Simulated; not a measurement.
# SmNi2Sn2, a composed functional: a self-consistent calculation at fixed positions

Program: an electronic-structure code (development build), plane waves with its own PAW datasets. The cell is strained, with displaced atoms. It was generated, and needn't be a real material.

## Input

Lengths are in Å, energies in eV and positions fractional. Keys for the starting density, mixing and convergence are left out.

```yaml
crystal:
  lattice:
    - [-0.021105, 4.294036, 0.016235]
    - [4.32016, -0.021105, -0.013632]
    - [2.165189, 2.117812, -4.948862]
  atoms:
    - { symbol: Sm, position: [0.930389, 0.984748, 0.040195], spin: 5.0 }
    - { symbol: Ni, position: [0.819017, 0.274692, 0.475499], spin: 2.0 }
    - { symbol: Ni, position: [0.175391, 0.727464, 0.501124], spin: 2.0 }
    - { symbol: Sn, position: [0.325797, 0.314579, 0.232895] }
    - { symbol: Sn, position: [0.640295, 0.623845, 0.798456] }
kpoints:
  mp_grid: { grid: [5, 5, 4], shift: [0.0, 0.5, 0.5] }
magnetization:
  spin_polarized: true
scf:
  occupations: { method: cold, width: 0.0103 }
hamiltonian:
  pseudopotentials: { kind: paw }
  xc: { exchange: { pbe: 0.42, rpbe: 0.58 }, correlation: vwn5 }
basis:
  ecutwfc: 420
```

## Result

- Free energy: -32238.5915 eV per cell, -6447.7183 eV per atom (its zero depends on the PAW datasets)
- Energy extrapolated to zero smearing: -32238.5915 eV per cell
- Valence electrons: 80
- k-points at the start of the run: 50
- Spin: collinear
- Total spin moment of the cell: about 5.5 μB

Electrons near each atom are the smooth valence density's integral over a sphere (radii in Å: Sm 1.40, Ni 1.38, Sn 1.40). The spheres may overlap, only waves up to 11 Å⁻¹ are summed, and the values aren't ionic charges. The spin moments are the program's own, from other spheres that don't overlap.

| Atom | Electrons | Spin moment, μB |
|---|---|---|
| Sm 1 | 13.90 | 5.50 |
| Ni 2 | 18.03 | -0.06 |
| Ni 3 | 17.95 | -0.06 |
| Sn 4 | 13.22 | -0.01 |
| Sn 5 | 12.93 | -0.01 |

Long-wave Fourier components of the smooth valence density, as its integral over the cell times exp(-iG·r), in electrons:

| h k l | d, Å | Re | Im |
|---|---|---|---|
| 0 0 1 | 4.950 | -15.6 | -5.94 |
| 0 1 1 | 3.969 | -5.61 | -3.35 |
| 0 1 0 | 3.950 | -4.73 | -1.10 |
| 1 0 0 | 3.950 | 12.3 | 3.71 |
| 1 0 1 | 3.929 | -18.9 | 0.86 |
| 1 -1 0 | 3.060 | -1.42 | 0.90 |
| 1 1 1 | 3.031 | -1.92 | 3.19 |
| 0 1 2 | 2.630 | 9.98 | -3.00 |
| 1 0 -1 | 2.626 | 2.83 | 7.68 |
| 0 1 -1 | 2.615 | 22.4 | 4.98 |
| 1 -1 -1 | 2.615 | 32.5 | 3.10 |
| 1 0 2 | 2.607 | 17.1 | 0.50 |
| 1 -1 1 | 2.592 | 35.1 | 2.51 |
| 1 1 0 | 2.586 | 22.1 | 2.41 |

This state isn't known to be the ground state. An open f shell has many self-consistent states, and a run often ends in a higher one.
